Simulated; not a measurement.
# F6LiLa, PBE: a self-consistent calculation at fixed positions

Program: an electronic-structure code (development build), plane waves with its own PAW datasets. The cell is a known structure type with other elements put in, at an estimated volume. It was generated, and needn't be a real material.

## Input

Lengths are in Å, energies in eV and positions fractional. Keys for the starting density, mixing and convergence are left out.

```yaml
crystal:
  lattice:
    - [5.456978, 0.0, 0.0]
    - [-2.728489, 4.725885, 0.0]
    - [-2.728489, 1.575295, 4.815579]
  atoms:
    - { symbol: F, position: [0.385, 0.96, 0.21] }
    - { symbol: F, position: [0.04, 0.215, 0.21] }
    - { symbol: F, position: [0.785, 0.615, 0.21] }
    - { symbol: F, position: [0.615, 0.04, 0.79] }
    - { symbol: F, position: [0.96, 0.785, 0.79] }
    - { symbol: F, position: [0.215, 0.385, 0.79] }
    - { symbol: Li, position: [0.0, 0.0, 0.0] }
    - { symbol: La, position: [0.5, 0.5, 0.5] }
kpoints:
  mp_grid: { grid: [4, 4, 4], shift: [0.0, 0.0, 0.5] }
magnetization:
  spin_polarized: false
scf:
  occupations: { method: fermi_dirac }
  lower_state_search: "off"
hamiltonian:
  pseudopotentials: { kind: paw }
  xc: pbe
basis:
  ecutwfc: 420
```

## Result

- Free energy: -11308.2159 eV per cell, -1413.5270 eV per atom (its zero depends on the PAW datasets)
- Energy extrapolated to zero smearing: -11307.9791 eV per cell
- Valence electrons: 56
- k-points at the start of the run: 12
- Spin: not polarised

Electrons near each atom are the smooth valence density's integral over a sphere (radii in Å: F 0.96, Li 1.40, La 1.40). The spheres may overlap, only waves up to 11 Å⁻¹ are summed, and the values aren't ionic charges.

| Atom | Electrons |
|---|---|
| F 1 | 6.56 |
| F 2 | 6.56 |
| F 3 | 6.56 |
| F 4 | 6.56 |
| F 5 | 6.56 |
| F 6 | 6.56 |
| Li 7 | 4.14 |
| La 8 | 7.99 |

Long-wave Fourier components of the smooth valence density, as its integral over the cell times exp(-iG·r), in electrons:

| h k l | d, Å | Re | Im |
|---|---|---|---|
| 0 0 1 | 4.816 | 5.08 | 0.00 |
| 0 1 0 | 4.492 | 1.34 | 0.00 |
| 1 0 0 | 4.492 | 1.34 | 0.00 |
| 1 -1 -1 | 4.492 | 1.34 | 0.00 |
| 0 1 1 | 3.955 | 8.33 | 0.00 |
| 1 0 -1 | 3.955 | 8.33 | 0.00 |
| 1 -1 0 | 3.955 | 8.33 | 0.00 |
| 0 1 -1 | 2.870 | 7.42 | 0.00 |
| 1 0 1 | 2.870 | 7.42 | 0.00 |
| 1 -1 -2 | 2.870 | 7.42 | 0.00 |
| 1 1 0 | 2.728 | -9.23 | 0.00 |
| 1 -2 -1 | 2.728 | -9.23 | 0.00 |
| 2 -1 -1 | 2.728 | -9.23 | 0.00 |
| 1 -1 1 | 2.465 | -5.06 | 0.00 |

This state isn't known to be the ground state.
